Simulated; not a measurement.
# CuNiSb2, a composed functional +U: a self-consistent calculation at fixed positions

Program: an electronic-structure code (development build), plane waves with its own PAW datasets. The cell is strained, with displaced atoms. It was generated, and needn't be a real material.

## Input

Lengths are in Å, energies in eV and positions fractional. Keys for the starting density, mixing and convergence are left out.

```yaml
crystal:
  lattice:
    - [4.155848, -0.079815, 0.139206]
    - [-2.147046, 3.579256, -0.071458]
    - [0.176566, -0.002716, 5.185341]
  atoms:
    - { symbol: Cu, position: [0.03594, 0.987325, 0.040319] }
    - { symbol: Ni, position: [0.034491, 0.096481, 0.505493] }
    - { symbol: Sb, position: [0.277261, 0.607281, 0.241133] }
    - { symbol: Sb, position: [0.712199, 0.398028, 0.709482] }
kpoints:
  mp_grid: { grid: [5, 5, 4], shift: [0.0, 0.0, 0.0] }
magnetization:
  spin_polarized: false
scf:
  occupations: { method: fermi_dirac }
  lower_state_search: "off"
hamiltonian:
  pseudopotentials: { kind: paw }
  xc: { exchange: r2scan, correlation: pbesol }
  hubbard:
    projectors: all-electron-ortho-atomic
    sites:
      - { species: Cu, l: d, u_eff: 6.68 }
      - { species: Ni, l: d, u_eff: 5.0 }
basis:
  ecutwfc: 500
```

## Result

- Free energy: -25499.3023 eV per cell, -6374.8256 eV per atom (its zero depends on the PAW datasets)
- Energy extrapolated to zero smearing: -25499.2793 eV per cell
- Valence electrons: 67
- k-points at the start of the run: 51
- Spin: not polarised

Electrons near each atom are the smooth valence density's integral over a sphere (radii in Å: Cu 1.40, Ni 1.38, Sb 1.40). The spheres may overlap, only waves up to 11 Å⁻¹ are summed, and the values aren't ionic charges.

| Atom | Electrons |
|---|---|
| Cu 1 | 18.75 |
| Ni 2 | 18.02 |
| Sb 3 | 13.25 |
| Sb 4 | 13.11 |

Eigenvalues of the Hubbard occupation matrices (for one spin):

- Cu 1 3d: 0.97 0.98 0.99 0.99 0.99
- Ni 2 3d: 0.82 0.87 0.94 0.96 0.96

Long-wave Fourier components of the smooth valence density, as the integral over the cell of the density times exp(-iG·r), in electrons:

| h k l | d, Å | Re | Im |
|---|---|---|---|
| 0 0 1 | 5.176 | -2.01 | -4.13 |
| 1 -1 0 | 3.639 | 19.9 | 0.49 |
| 0 1 0 | 3.537 | 11.9 | -6.91 |
| 1 0 0 | 3.518 | 25.5 | -6.81 |
| 1 -1 1 | 3.063 | 16.0 | -9.28 |
| 1 0 1 | 2.991 | -16.9 | -6.49 |
| 0 1 1 | 2.922 | 15.1 | 7.28 |
| 0 1 -1 | 2.919 | -6.73 | 13.7 |
| 1 -1 -1 | 2.898 | -12.5 | -4.80 |
| 1 0 -1 | 2.835 | 17.8 | 0.79 |
| 0 0 2 | 2.588 | 10.0 | -12.2 |
| 1 -1 2 | 2.170 | 22.1 | -4.08 |
| 1 0 2 | 2.145 | 24.4 | -9.53 |
| 0 1 2 | 2.090 | 27.0 | -9.48 |

This state isn't known to be the ground state. Spin polarisation was switched off, and a magnetic state may lie much lower.
